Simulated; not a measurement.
# S4ZnIn2, r2SCAN: a self-consistent calculation at fixed positions

Program: an electronic-structure code (development build), plane waves with its own PAW datasets. The cell is strained, with displaced atoms. It was generated, and needn't be a real material.

## Input

Lengths are in Å, energies in eV and positions fractional. Keys for the starting density, mixing and convergence are left out.

```yaml
crystal:
  lattice:
    - [3.937296, -0.042696, -0.000691]
    - [-2.005624, 3.376226, -0.030274]
    - [-1.98319, 1.026194, 12.895365]
  atoms:
    - { symbol: S, position: [0.478572, 0.56902, 0.392393] }
    - { symbol: S, position: [0.294839, 0.68083, 0.890516] }
    - { symbol: S, position: [0.824599, 0.150593, 0.621505] }
    - { symbol: S, position: [0.029447, 0.936806, 0.120149] }
    - { symbol: Zn, position: [0.369791, 0.597841, 0.202887] }
    - { symbol: In, position: [0.170237, 0.873535, 0.500959] }
    - { symbol: In, position: [0.923372, 0.033044, 0.81103] }
kpoints:
  mp_grid: { grid: [5, 5, 2], shift: [0.0, 0.5, 0.5] }
magnetization:
  spin_polarized: false
scf:
  occupations: { method: fermi_dirac }
  lower_state_search: "off"
hamiltonian:
  pseudopotentials: { kind: paw }
  xc: r2scan
basis:
  ecutwfc: 500
```

## Result

- Free energy: -18177.1654 eV per cell, -2596.7379 eV per atom (its zero depends on the PAW datasets)
- Energy extrapolated to zero smearing: -18177.1509 eV per cell
- Valence electrons: 62
- k-points at the start of the run: 25
- Spin: not polarised

Electrons near each atom are the smooth valence density's integral over a sphere (radii in Å: S 1.32, Zn 1.40, In 1.40). The spheres may overlap, only waves up to 11 Å⁻¹ are summed, and the values aren't ionic charges.

| Atom | Electrons |
|---|---|
| S 1 | 5.31 |
| S 2 | 5.34 |
| S 3 | 5.35 |
| S 4 | 5.22 |
| Zn 5 | 11.07 |
| In 6 | 11.29 |
| In 7 | 11.51 |

Long-wave Fourier components of the smooth valence density, as the integral over the cell of the density times exp(-iG·r), in electrons:

| h k l | d, Å | Re | Im |
|---|---|---|---|
| 0 0 1 | 12.904 | -4.35 | 0.46 |
| 0 0 2 | 6.452 | -3.25 | 1.10 |
| 0 0 3 | 4.301 | -25.9 | 2.19 |
| 1 -1 -1 | 3.412 | 4.07 | 10.8 |
| 1 -1 0 | 3.380 | 6.66 | 11.0 |
| 1 0 0 | 3.348 | 5.68 | -11.1 |
| 0 1 0 | 3.346 | 7.10 | 12.1 |
| 1 0 -1 | 3.319 | 10.2 | -10.4 |
| 0 1 1 | 3.295 | 5.03 | 13.3 |
| 0 0 4 | 3.226 | 0.24 | 1.65 |
| 1 -1 -2 | 3.223 | -6.17 | -20.4 |
| 0 1 -1 | 3.187 | -10.5 | -15.3 |
| 1 0 1 | 3.167 | -10.1 | 14.7 |
| 1 -1 1 | 3.144 | 4.40 | 8.07 |

This state isn't known to be the ground state.
